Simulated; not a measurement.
# TiRb2Cl6, r2SCAN: a self-consistent calculation at fixed positions

Program: an electronic-structure code (development build), plane waves with its own PAW datasets. The cell is a slab in vacuum. It was generated, and needn't be a real material.

## Input

Lengths are in Å, energies in eV and positions fractional. Keys for the starting density, mixing and convergence are left out.

```yaml
crystal:
  lattice:
    - [7.202635, 0.0, 0.0]
    - [3.622796, 6.258626, 0.0]
    - [0.0, 0.0, 18.098167]
  atoms:
    - { symbol: Ti, position: [0.276702, 0.319899, 0.28719], spin: 1.0 }
    - { symbol: Rb, position: [0.295809, 0.307242, 0.036212] }
    - { symbol: Rb, position: [0.957615, 0.975159, 0.202401] }
    - { symbol: Cl, position: [0.781825, 0.293867, 0.037318] }
    - { symbol: Cl, position: [0.267108, 0.821819, 0.027338] }
    - { symbol: Cl, position: [0.469388, 0.991426, 0.208346] }
    - { symbol: Cl, position: [0.96657, 0.498759, 0.209915] }
    - { symbol: Cl, position: [0.433279, 0.480995, 0.205361] }
    - { symbol: Cl, position: [0.795018, 0.818241, 0.035327] }
kpoints:
  mp_grid: { grid: [3, 3, 1], shift: [0.5, 0.0, 0.0] }
magnetization:
  spin_polarized: true
scf:
  occupations: { method: fermi_dirac }
hamiltonian:
  pseudopotentials: { kind: paw }
  xc: r2scan
basis:
  ecutwfc: 500
```

## Result

- Free energy: -15571.6465 eV per cell, -1730.1829 eV per atom (its zero depends on the PAW datasets)
- Energy extrapolated to zero smearing: -15571.5836 eV per cell
- Valence electrons: 72
- k-points at the start of the run: 5
- Spin: collinear
- Total spin moment of the cell: about 0.0 μB

Electrons near each atom are the smooth valence density's integral over a sphere (radii in Å: Ti 1.40, Rb 1.40, Cl 1.28). The spheres may overlap, only waves up to 11 Å⁻¹ are summed, and the values aren't ionic charges. The spin moments are the program's own, from other spheres that don't overlap.

| Atom | Electrons | Spin moment, μB |
|---|---|---|
| Ti 1 | 10.56 | 1.20 |
| Rb 2 | 7.43 | 0.00 |
| Rb 3 | 7.43 | 0.00 |
| Cl 4 | 6.00 | -0.51 |
| Cl 5 | 6.00 | -0.53 |
| Cl 6 | 6.16 | -0.03 |
| Cl 7 | 6.18 | -0.03 |
| Cl 8 | 6.17 | -0.03 |
| Cl 9 | 6.00 | -0.53 |

Long-wave Fourier components of the smooth valence density, as its integral over the cell times exp(-iG·r), in electrons:

| h k l | d, Å | Re | Im |
|---|---|---|---|
| 0 0 1 | 18.098 | 34.4 | -45.9 |
| 0 0 2 | 9.049 | -8.27 | -21.3 |
| 0 1 0 | 6.259 | -2.36 | -9.92 |
| 1 1 0 | 6.252 | -8.13 | 11.2 |
| 1 0 0 | 6.234 | -0.28 | -11.5 |
| 0 0 3 | 6.033 | 7.97 | 10.0 |
| 0 1 1 | 5.915 | -6.37 | 4.20 |
| 0 1 -1 | 5.915 | 11.4 | -2.42 |
| 1 1 1 | 5.910 | 11.8 | 10.3 |
| 1 1 -1 | 5.910 | -6.60 | -6.63 |
| 1 0 1 | 5.894 | -8.93 | 1.55 |
| 1 0 -1 | 5.894 | 11.1 | 0.58 |
| 0 1 2 | 5.147 | 6.95 | 3.56 |
| 0 1 -2 | 5.147 | 1.37 | 9.08 |

This state isn't known to be the ground state.
